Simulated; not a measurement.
# Ba2P2Ag2, PBEsol: a self-consistent calculation at fixed positions

Program: an electronic-structure code (development build), plane waves with its own PAW datasets. The cell matches entry 7209317 of the Crystallography Open Database, at 1.035 times its volume per atom.

## Input

Lengths are in Å, energies in eV and positions fractional. Keys for the starting density, mixing and convergence are left out.

```yaml
crystal:
  lattice:
    - [2.274255, 3.939125, 0.0]
    - [-2.274255, 3.939125, 0.0]
    - [0.0, 0.0, 8.931104]
  atoms:
    - { symbol: Ba, position: [0.0, 0.0, 0.0] }
    - { symbol: Ba, position: [0.0, 0.0, 0.5] }
    - { symbol: P, position: [0.3333, 0.3334, 0.25] }
    - { symbol: P, position: [0.6666, 0.6667, 0.75] }
    - { symbol: Ag, position: [0.3333, 0.3334, 0.75] }
    - { symbol: Ag, position: [0.6666, 0.6667, 0.25] }
kpoints:
  mp_grid: { grid: [5, 5, 2], shift: [0.0, 0.0, 0.5] }
magnetization:
  spin_polarized: false
scf:
  occupations: { method: fermi_dirac }
  lower_state_search: "off"
hamiltonian:
  pseudopotentials: { kind: paw }
  xc: pbesol
total_charge: -1
basis:
  ecutwfc: 420
```

## Result

- Free energy: -28243.8768 eV per cell, -4707.3128 eV per atom (its zero depends on the PAW datasets)
- Energy extrapolated to zero smearing: -28243.8189 eV per cell
- Valence electrons: 69
- k-points at the start of the run: 9
- Spin: not polarised

Electrons near each atom are the smooth valence density's integral over a sphere (radii in Å: Ba 1.40, P 1.39, Ag 1.40). The spheres may overlap, only waves up to 11 Å⁻¹ are summed, and the values aren't ionic charges.

| Atom | Electrons |
|---|---|
| Ba 1 | 7.43 |
| Ba 2 | 7.43 |
| P 3 | 4.44 |
| P 4 | 4.44 |
| Ag 5 | 18.17 |
| Ag 6 | 18.17 |

Long-wave Fourier components of the smooth valence density, as its integral over the cell times exp(-iG·r), in electrons:

| h k l | d, Å | Re | Im |
|---|---|---|---|
| 0 0 2 | 4.466 | -26.0 | 0.00 |
| 0 1 0 | 3.939 | -7.47 | 0.01 |
| 1 0 0 | 3.939 | -7.47 | -0.01 |
| 1 1 0 | 3.939 | -7.46 | 0.00 |
| 0 1 1 | 3.604 | 20.1 | -0.01 |
| 0 1 -1 | 3.604 | -20.1 | 0.01 |
| 1 0 1 | 3.604 | 20.1 | 0.01 |
| 1 0 -1 | 3.604 | -20.1 | -0.01 |
| 1 1 1 | 3.604 | -20.1 | 0.00 |
| 1 1 -1 | 3.604 | 20.1 | 0.00 |
| 0 1 2 | 2.954 | 20.8 | 0.00 |
| 0 1 -2 | 2.954 | 20.8 | 0.00 |
| 1 0 2 | 2.954 | 20.8 | 0.00 |
| 1 0 -2 | 2.954 | 20.8 | 0.00 |

This state isn't known to be the ground state.
